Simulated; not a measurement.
# OH2, r2SCAN: a self-consistent calculation at fixed positions

Program: an electronic-structure code (development build), plane waves with its own PAW datasets. The system is an isolated atom, molecule or cluster in a periodic box.

## Input

Lengths are in Å, energies in eV and positions fractional. Keys for the starting density, mixing and convergence are left out.

```yaml
crystal:
  lattice:
    - [9.945679, 0.0, 0.0]
    - [0.0, 9.626914, 0.0]
    - [0.0, 0.0, 9.305288]
  atoms:
    - { symbol: O, position: [0.472541075, 0.467679221, 0.529859626] }
    - { symbol: H, position: [0.560131466, 0.454433401, 0.470140374] }
    - { symbol: H, position: [0.439868534, 0.545566599, 0.48373791] }
kpoints:
  mp_grid: { grid: [1, 1, 1], shift: [0.0, 0.0, 0.0] }
magnetization:
  spin_polarized: false
scf:
  occupations: { method: fixed }
  lower_state_search: "off"
hamiltonian:
  pseudopotentials: { kind: paw }
  xc: r2scan
basis:
  ecutwfc: 500
```

## Result

- Free energy: -600.1735 eV per cell, -200.0578 eV per atom (its zero depends on the PAW datasets)
- Valence electrons: 8
- k-points at the start of the run: 1
- Spin: not polarised

Electrons near each atom are the smooth valence density's integral over a sphere (radii in Å: O 0.95, H 0.66). The spheres may overlap, only waves up to 11 Å⁻¹ are summed, and the values aren't ionic charges.

| Atom | Electrons |
|---|---|
| O 1 | 5.95 |
| H 2 | 0.88 |
| H 3 | 1.18 |

Long-wave Fourier components of the smooth valence density, as its integral over the cell times exp(-iG·r), in electrons:

| h k l | d, Å | Re | Im |
|---|---|---|---|
| 1 0 0 | 9.946 | -7.54 | -1.09 |
| 0 1 0 | 9.627 | -7.51 | -1.29 |
| 0 0 1 | 9.305 | -7.54 | 0.99 |
| 1 1 0 | 6.917 | 6.97 | 2.25 |
| 1 -1 0 | 6.917 | 7.21 | -0.20 |
| 1 0 1 | 6.795 | 7.31 | 0.08 |
| 1 0 -1 | 6.795 | 6.92 | 1.99 |
| 0 1 1 | 6.691 | 7.28 | 0.27 |
| 0 1 -1 | 6.691 | 6.90 | 2.16 |
| 1 1 1 | 5.551 | -6.95 | -1.27 |
| 1 1 -1 | 5.551 | -6.21 | -2.98 |
| 1 -1 1 | 5.551 | -6.80 | 1.14 |
| 1 -1 -1 | 5.551 | -6.81 | -0.78 |
| 2 0 0 | 4.973 | 6.33 | 1.94 |

This state isn't known to be the ground state.
